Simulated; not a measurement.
# B2Ru3Sm, PBE: a self-consistent calculation at fixed positions

Program: an electronic-structure code (development build), plane waves with its own PAW datasets. The cell is strained, with displaced atoms. It was generated, and needn't be a real material.

## Input

Lengths are in Å, energies in eV and positions fractional. Keys for the starting density, mixing and convergence are left out.

```yaml
crystal:
  lattice:
    - [5.561107, -0.008509, 0.025254]
    - [-2.787923, 4.922926, 0.04625]
    - [0.013672, 0.036805, 3.054128]
  atoms:
    - { symbol: B, position: [0.312366, 0.638549, 0.011861] }
    - { symbol: B, position: [0.678216, 0.345564, 0.036733] }
    - { symbol: Ru, position: [0.513981, 0.003651, 0.512212] }
    - { symbol: Ru, position: [0.50555, 0.522374, 0.515486] }
    - { symbol: Ru, position: [0.984155, 0.499192, 0.505392] }
    - { symbol: Sm, position: [0.998623, 0.989253, 0.001266] }
kpoints:
  mp_grid: { grid: [4, 4, 6], shift: [0.0, 0.0, 0.5] }
magnetization:
  spin_polarized: false
scf:
  occupations: { method: fermi_dirac }
  lower_state_search: "off"
hamiltonian:
  pseudopotentials: { kind: paw }
  xc: pbe
basis:
  ecutwfc: 420
```

## Result

- Free energy: -26190.4118 eV per cell, -4365.0686 eV per atom (its zero depends on the PAW datasets)
- Energy extrapolated to zero smearing: -26190.0580 eV per cell
- Valence electrons: 70
- k-points at the start of the run: 48
- Spin: not polarised

Electrons near each atom are the smooth valence density's integral over a sphere (radii in Å: B 1.15, Ru 1.40, Sm 1.40). The spheres may overlap, only waves up to 11 Å⁻¹ are summed, and the values aren't ionic charges.

| Atom | Electrons |
|---|---|
| B 1 | 3.04 |
| B 2 | 3.08 |
| Ru 3 | 15.25 |
| Ru 4 | 15.41 |
| Ru 5 | 15.50 |
| Sm 6 | 13.78 |

Long-wave Fourier components of the smooth valence density, as its integral over the cell times exp(-iG·r), in electrons:

| h k l | d, Å | Re | Im |
|---|---|---|---|
| 0 1 0 | 4.918 | -3.40 | 2.17 |
| 1 -1 0 | 4.847 | -2.94 | 0.32 |
| 1 0 0 | 4.834 | -2.63 | 2.96 |
| 0 0 1 | 3.053 | -17.7 | 1.51 |
| 1 -2 0 | 2.828 | 1.47 | -2.28 |
| 1 1 0 | 2.820 | 1.19 | -0.70 |
| 2 -1 0 | 2.780 | 1.34 | -4.14 |
| 0 1 1 | 2.622 | 14.2 | -0.79 |
| 1 0 1 | 2.605 | 14.9 | -2.93 |
| 1 -1 -1 | 2.588 | 14.9 | -1.03 |
| 1 -1 1 | 2.579 | 14.3 | -1.01 |
| 0 1 -1 | 2.567 | 14.4 | -0.18 |
| 1 0 -1 | 2.559 | 14.5 | -0.74 |
| 0 2 0 | 2.459 | 29.3 | -1.55 |

This state isn't known to be the ground state.
